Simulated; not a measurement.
# W2Cr2O8, PBE +U: a self-consistent calculation at fixed positions

Program: an electronic-structure code (development build), plane waves with its own PAW datasets. The cell is a known structure type with other elements put in, at an estimated volume. It was generated, and needn't be a real material.

## Input

Lengths are in Å, energies in eV and positions fractional. Keys for the starting density, mixing and convergence are left out.

```yaml
crystal:
  lattice:
    - [4.57791854, 0.0, 0.0]
    - [0.0, 5.58214561, 0.0]
    - [-0.05162857, 0.0, 4.80963015]
  atoms:
    - { symbol: W, position: [0.0, 0.18258, 0.25], spin: 1.0 }
    - { symbol: W, position: [0.0, 0.81742, 0.75], spin: -1.0 }
    - { symbol: Cr, position: [0.5, 0.684, 0.25], spin: 3.0 }
    - { symbol: Cr, position: [0.5, 0.316, 0.75], spin: -3.0 }
    - { symbol: O, position: [0.2169, 0.1051, 0.9363] }
    - { symbol: O, position: [0.7831, 0.1051, 0.5637] }
    - { symbol: O, position: [0.7831, 0.8949, 0.0637] }
    - { symbol: O, position: [0.2169, 0.8949, 0.4363] }
    - { symbol: O, position: [0.2565, 0.3777, 0.3996] }
    - { symbol: O, position: [0.7435, 0.3777, 0.1004] }
    - { symbol: O, position: [0.7435, 0.6223, 0.6004] }
    - { symbol: O, position: [0.2565, 0.6223, 0.8996] }
kpoints:
  mp_grid: { grid: [4, 3, 4], shift: [0.0, 0.5, 0.5] }
magnetization:
  spin_polarized: true
scf:
  occupations: { method: fermi_dirac }
hamiltonian:
  pseudopotentials: { kind: paw }
  xc: pbe
  hubbard:
    projectors: all-electron-ortho-atomic
    sites: [{ species: Cr, l: d, u_eff: 4.43 }]
basis:
  ecutwfc: 420
```

## Result

- Free energy: -32062.8026 eV per cell, -2671.9002 eV per atom (its zero depends on the PAW datasets)
- Energy extrapolated to zero smearing: -32062.7973 eV per cell
- Valence electrons: 104
- k-points at the start of the run: 16
- Spin: collinear
- Total spin moment of the cell: about 0.0 μB

Electrons near each atom are the smooth valence density's integral over a sphere (radii in Å: W 1.40, Cr 1.40, O 0.95). The spheres may overlap, only waves up to 11 Å⁻¹ are summed, and the values aren't ionic charges. The spin moments are the program's own, from other spheres that don't overlap.

| Atom | Electrons | Spin moment, μB |
|---|---|---|
| W 1 | 14.17 | 0.00 |
| W 2 | 14.17 | 0.00 |
| Cr 3 | 13.66 | 2.96 |
| Cr 4 | 13.66 | -2.96 |
| O 5 | 5.89 | 0.01 |
| O 6 | 5.89 | 0.01 |
| O 7 | 5.89 | -0.01 |
| O 8 | 5.89 | -0.01 |
| O 9 | 5.89 | 0.00 |
| O 10 | 5.89 | 0.00 |
| O 11 | 5.89 | 0.00 |
| O 12 | 5.89 | 0.00 |

Long-wave Fourier components of the smooth valence density, as its integral over the cell times exp(-iG·r), in electrons:

| h k l | d, Å | Re | Im |
|---|---|---|---|
| 0 1 0 | 5.582 | 0.99 | 0.00 |
| 1 0 0 | 4.578 | 0.83 | 0.00 |
| 1 1 0 | 3.540 | 18.8 | 0.00 |
| 1 -1 0 | 3.540 | 18.8 | 0.00 |
| 1 1 -1 | 2.862 | 27.9 | 0.00 |
| 1 -1 -1 | 2.862 | -27.9 | 0.00 |
| 1 1 1 | 2.840 | -27.5 | 0.00 |
| 1 -1 1 | 2.840 | 27.5 | 0.00 |
| 0 2 0 | 2.791 | -16.0 | 0.00 |
| 0 2 1 | 2.414 | -5.28 | 0.00 |
| 0 2 -1 | 2.414 | 5.28 | 0.00 |
| 0 0 2 | 2.405 | -11.7 | 0.00 |
| 1 2 0 | 2.383 | 4.27 | 0.00 |
| 1 -2 0 | 2.383 | 4.27 | 0.00 |

This state isn't known to be the ground state.
